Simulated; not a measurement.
# Ru2EuGe2, PBE: a self-consistent calculation at fixed positions

Program: an electronic-structure code (development build), plane waves with its own PAW datasets. The cell is a known structure type with other elements put in, at an estimated volume. It was generated, and needn't be a real material.

## Input

Lengths are in Å, energies in eV and positions fractional. Keys for the starting density, mixing and convergence are left out.

```yaml
crystal:
  lattice:
    - [0.0, 4.285818, 0.0]
    - [4.285818, 0.0, 0.0]
    - [2.142909, 2.142909, -4.978127]
  atoms:
    - { symbol: Ru, position: [0.75, 0.25, 0.5] }
    - { symbol: Ru, position: [0.25, 0.75, 0.5] }
    - { symbol: Eu, position: [0.0, 0.0, 0.0] }
    - { symbol: Ge, position: [0.39, 0.39, 0.22] }
    - { symbol: Ge, position: [0.61, 0.61, 0.78] }
kpoints:
  mp_grid: { grid: [5, 5, 4], shift: [0.5, 0.5, 0.5] }
magnetization:
  spin_polarized: false
scf:
  occupations: { method: fermi_dirac, width: 0.0319 }
  lower_state_search: "off"
hamiltonian:
  pseudopotentials: { kind: paw }
  xc: pbe
basis:
  ecutwfc: 420
```

## Result

- Free energy: -29108.9586 eV per cell, -5821.7917 eV per atom (its zero depends on the PAW datasets)
- Energy extrapolated to zero smearing: -29108.9080 eV per cell
- Valence electrons: 77
- k-points at the start of the run: 30
- Spin: not polarised

Electrons near each atom are the smooth valence density's integral over a sphere (radii in Å: Ru 1.40, Eu 1.40, Ge 1.40). The spheres may overlap, only waves up to 11 Å⁻¹ are summed, and the values aren't ionic charges.

| Atom | Electrons |
|---|---|
| Ru 1 | 15.14 |
| Ru 2 | 15.14 |
| Eu 3 | 14.71 |
| Ge 4 | 13.44 |
| Ge 5 | 13.44 |

Long-wave Fourier components of the smooth valence density, as its integral over the cell times exp(-iG·r), in electrons:

| h k l | d, Å | Re | Im |
|---|---|---|---|
| 0 0 1 | 4.978 | -8.61 | 0.00 |
| 0 1 0 | 3.937 | -5.23 | 0.00 |
| 0 1 1 | 3.937 | -5.23 | 0.00 |
| 1 0 0 | 3.937 | -5.23 | 0.00 |
| 1 0 1 | 3.937 | -5.23 | 0.00 |
| 1 1 1 | 3.030 | 9.64 | 0.00 |
| 1 -1 0 | 3.030 | 9.64 | 0.00 |
| 0 1 2 | 2.624 | 16.9 | 0.00 |
| 0 1 -1 | 2.624 | 16.9 | 0.00 |
| 1 0 2 | 2.624 | 16.9 | 0.00 |
| 1 0 -1 | 2.624 | 16.9 | 0.00 |
| 1 1 0 | 2.589 | 28.1 | 0.00 |
| 1 1 2 | 2.589 | 28.1 | 0.00 |
| 1 -1 1 | 2.589 | 28.1 | 0.00 |

A later search on this cell and these settings reached a state 4.2 meV per atom lower, so the state above isn't the ground state.
